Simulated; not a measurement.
# SrN8Si5, r2SCAN: a self-consistent calculation at fixed positions

Program: an electronic-structure code (development build), plane waves with its own PAW datasets. The cell is a crystal's, with a point defect. It was generated, and needn't be a real material.

## Input

Lengths are in Å, energies in eV and positions fractional. Keys for the starting density, mixing and convergence are left out.

```yaml
crystal:
  lattice:
    - [-0.031115, -0.006885, 4.898289]
    - [3.713541, -4.5077, 2.43033]
    - [3.804239, 4.558242, -2.481238]
  atoms:
    - { symbol: Sr, position: [0.632051, 0.532434, 0.491219] }
    - { symbol: "N", position: [0.109799, 0.20625, 0.804919] }
    - { symbol: "N", position: [0.456706, 0.831363, 0.177499] }
    - { symbol: "N", position: [0.02697, 0.949293, 0.38382] }
    - { symbol: "N", position: [0.611387, 0.026294, 0.643243] }
    - { symbol: "N", position: [0.989531, 0.624197, 0.04843] }
    - { symbol: "N", position: [0.629126, 0.378837, 0.001585] }
    - { symbol: Si, position: [0.548321, 0.086264, 0.850477] }
    - { symbol: Si, position: [0.324754, 0.04578, 0.402877] }
    - { symbol: Si, position: [0.963571, 0.017842, 0.654081] }
    - { symbol: Si, position: [0.274639, 0.619371, 0.946045] }
    - { symbol: Si, position: [0.97761, 0.366081, 0.02776] }
    - { symbol: "N", position: [0.181986, 0.723751, 0.706993] }
    - { symbol: "N", position: [0.238779, 0.31452, 0.309104] }
kpoints:
  mp_grid: { grid: [4, 3, 3], shift: [0.5, 0.0, 0.0] }
magnetization:
  spin_polarized: false
scf:
  occupations: { method: gaussian, width: 0.077 }
  lower_state_search: "off"
hamiltonian:
  pseudopotentials: { kind: paw }
  xc: r2scan
basis:
  ecutwfc: 500
```

## Result

- Free energy: -9830.5474 eV per cell, -702.1820 eV per atom (its zero depends on the PAW datasets)
- Energy extrapolated to zero smearing: -9830.5359 eV per cell
- Valence electrons: 70
- k-points at the start of the run: 18
- Spin: not polarised

Electrons near each atom are the smooth valence density's integral over a sphere (radii in Å: Sr 1.40, N 1.02, Si 1.40). The spheres may overlap, only waves up to 11 Å⁻¹ are summed, and the values aren't ionic charges.

| Atom | Electrons |
|---|---|
| Sr 1 | 8.01 |
| N 2 | 5.50 |
| N 3 | 4.85 |
| N 4 | 4.97 |
| N 5 | 5.81 |
| N 6 | 5.09 |
| N 7 | 5.27 |
| Si 8 | 5.41 |
| Si 9 | 5.70 |
| Si 10 | 6.43 |
| Si 11 | 5.29 |
| Si 12 | 6.45 |
| N 13 | 5.06 |
| N 14 | 4.97 |

Long-wave Fourier components of the smooth valence density, as its integral over the cell times exp(-iG·r), in electrons:

| h k l | d, Å | Re | Im |
|---|---|---|---|
| 0 0 1 | 5.823 | -1.30 | 2.03 |
| 0 1 0 | 5.747 | -0.59 | -0.20 |
| 0 1 -1 | 4.529 | -9.51 | -5.32 |
| 1 1 -1 | 4.313 | 0.95 | -1.76 |
| 1 0 0 | 4.303 | 0.11 | -4.38 |
| 1 0 -1 | 4.128 | 5.08 | -3.20 |
| 1 1 0 | 4.079 | 2.23 | -3.28 |
| 0 1 1 | 3.758 | -5.27 | 1.76 |
| 1 1 -2 | 3.066 | 2.82 | -3.67 |
| 1 0 1 | 3.039 | 0.90 | 0.98 |
| 1 -1 0 | 3.037 | 0.09 | -3.05 |
| 1 2 -1 | 3.024 | 2.27 | -0.84 |
| 0 0 2 | 2.911 | 1.12 | -0.45 |
| 0 2 0 | 2.874 | 1.83 | 0.18 |

This state isn't known to be the ground state.
